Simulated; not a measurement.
# TiMnO2, a composed functional +U: a self-consistent calculation at fixed positions

Program: an electronic-structure code (development build), plane waves with its own PAW datasets. The cell is a known structure type with other elements put in, at an estimated volume. It was generated, and needn't be a real material.

## Input

Lengths are in Å, energies in eV and positions fractional. Keys for the starting density, mixing and convergence are left out.

```yaml
crystal:
  lattice:
    - [0.0, 2.92245469, 0.0]
    - [2.8018677, -1.46122684, 0.0]
    - [1.50653356, 0.0, -5.78365287]
  atoms:
    - { symbol: Ti, position: [0.5, 0.0, 0.5] }
    - { symbol: Mn, position: [0.0, 0.0, 0.0] }
    - { symbol: O, position: [0.416, 0.832, 0.857] }
    - { symbol: O, position: [0.584, 0.168, 0.143] }
kpoints:
  mp_grid: { grid: [7, 7, 3], shift: [0.0, 0.0, 0.0] }
magnetization:
  spin_polarized: false
scf:
  occupations: { method: fermi_dirac }
  lower_state_search: "off"
hamiltonian:
  pseudopotentials: { kind: paw }
  xc: { exchange: r2scan, correlation: pbesol }
  hubbard:
    projectors: all-electron-ortho-atomic
    sites: [{ species: Ti, l: d, u_eff: 6.98 }]
basis:
  ecutwfc: 500
```

## Result

- Free energy: -7550.9583 eV per cell, -1887.7396 eV per atom (its zero depends on the PAW datasets)
- Energy extrapolated to zero smearing: -7550.8855 eV per cell
- Valence electrons: 39
- k-points at the start of the run: 44
- Spin: not polarised

Electrons near each atom are the smooth valence density's integral over a sphere (radii in Å: Ti 1.40, Mn 1.40, O 0.95). The spheres may overlap, only waves up to 11 Å⁻¹ are summed, and the values aren't ionic charges.

| Atom | Electrons |
|---|---|
| Ti 1 | 10.89 |
| Mn 2 | 16.12 |
| O 3 | 5.90 |
| O 4 | 5.90 |

Eigenvalues of the Hubbard occupation matrices (for one spin):

- Ti 1 3d: 0.03 0.04 0.04 0.25 0.93

Long-wave Fourier components of the smooth valence density, as its integral over the cell times exp(-iG·r), in electrons:

| h k l | d, Å | Re | Im |
|---|---|---|---|
| 0 0 1 | 5.784 | 10.1 | 0.00 |
| 0 0 2 | 2.892 | 15.4 | 0.00 |
| 0 1 1 | 2.734 | -0.12 | 0.00 |
| 0 1 0 | 2.711 | 20.5 | 0.00 |
| 1 0 0 | 2.573 | -3.92 | 0.00 |
| 1 -1 0 | 2.573 | -3.92 | 0.00 |
| 1 0 1 | 2.462 | 14.0 | 0.00 |
| 1 -1 -1 | 2.462 | 14.0 | 0.00 |
| 0 1 2 | 2.286 | 7.29 | 0.00 |
| 1 0 -1 | 2.253 | 7.36 | 0.00 |
| 1 -1 1 | 2.253 | 7.36 | 0.00 |
| 0 1 -1 | 2.247 | 9.78 | 0.00 |
| 1 0 2 | 2.048 | 7.01 | 0.00 |
| 1 -1 -2 | 2.048 | 7.01 | 0.00 |

This state isn't known to be the ground state.
